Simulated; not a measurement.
# Tb2N2, r2SCAN: a self-consistent calculation at fixed positions

Program: an electronic-structure code (development build), plane waves with its own PAW datasets. The cell is a known structure type with other elements put in, at an estimated volume. It was generated, and needn't be a real material.

## Input

Lengths are in Å, energies in eV and positions fractional. Keys for the starting density, mixing and convergence are left out.

```yaml
crystal:
  lattice:
    - [4.79257132, 2.39628566, 2.39628566]
    - [2.39628566, 4.79257132, 2.39628566]
    - [2.39628566, 2.39628566, 4.79257132]
  atoms:
    - { symbol: Tb, position: [0.0, 0.0, 0.0], spin: 6.0 }
    - { symbol: Tb, position: [0.5, 0.5, 0.5], spin: 6.0 }
    - { symbol: "N", position: [0.25, 0.25, 0.25] }
    - { symbol: "N", position: [0.75, 0.75, 0.75] }
kpoints:
  mp_grid: { grid: [6, 6, 6], shift: [0.5, 0.5, 0.5] }
magnetization:
  spin_polarized: true
scf:
  occupations: { method: fermi_dirac, width: 0.0363 }
hamiltonian:
  pseudopotentials: { kind: paw }
  xc: r2scan
basis:
  ecutwfc: 500
```

## Result

- Free energy: -20691.0785 eV per cell, -5172.7696 eV per atom (its zero depends on the PAW datasets)
- Energy extrapolated to zero smearing: -20691.0719 eV per cell
- Valence electrons: 48
- k-points at the start of the run: 28
- Spin: collinear
- Total spin moment of the cell: about 12.2 μB

Electrons near each atom are the smooth valence density's integral over a sphere (radii in Å: Tb 1.40, N 1.02). The spheres may overlap, only waves up to 11 Å⁻¹ are summed, and the values aren't ionic charges. The spin moments are the program's own, from other spheres that don't overlap.

| Atom | Electrons | Spin moment, μB |
|---|---|---|
| Tb 1 | 16.97 | 6.02 |
| Tb 2 | 16.97 | 6.02 |
| N 3 | 4.95 | -0.05 |
| N 4 | 4.95 | -0.05 |

Long-wave Fourier components of the smooth valence density, as its integral over the cell times exp(-iG·r), in electrons:

| h k l | d, Å | Re | Im |
|---|---|---|---|
| 0 1 1 | 2.767 | 15.0 | 0.00 |
| 1 0 1 | 2.767 | 15.0 | 0.00 |
| 1 1 0 | 2.767 | 15.0 | 0.00 |
| 2 2 2 | 2.767 | 15.0 | 0.00 |
| 1 1 2 | 2.396 | 24.4 | 0.00 |
| 1 2 1 | 2.396 | 24.4 | 0.00 |
| 2 1 1 | 2.396 | 24.4 | 0.00 |
| 1 0 -1 | 1.694 | 14.5 | 0.00 |
| 1 -1 0 | 1.694 | 14.5 | 0.00 |
| 2 3 3 | 1.694 | 14.5 | 0.00 |
| 3 2 3 | 1.694 | 14.5 | 0.00 |
| 0 1 -1 | 1.694 | 14.5 | 0.00 |
| 3 3 2 | 1.694 | 14.5 | 0.00 |
| 2 0 0 | 1.445 | 6.69 | 0.00 |

This state isn't known to be the ground state. An open f shell has many self-consistent states, and a run often ends in a higher one.
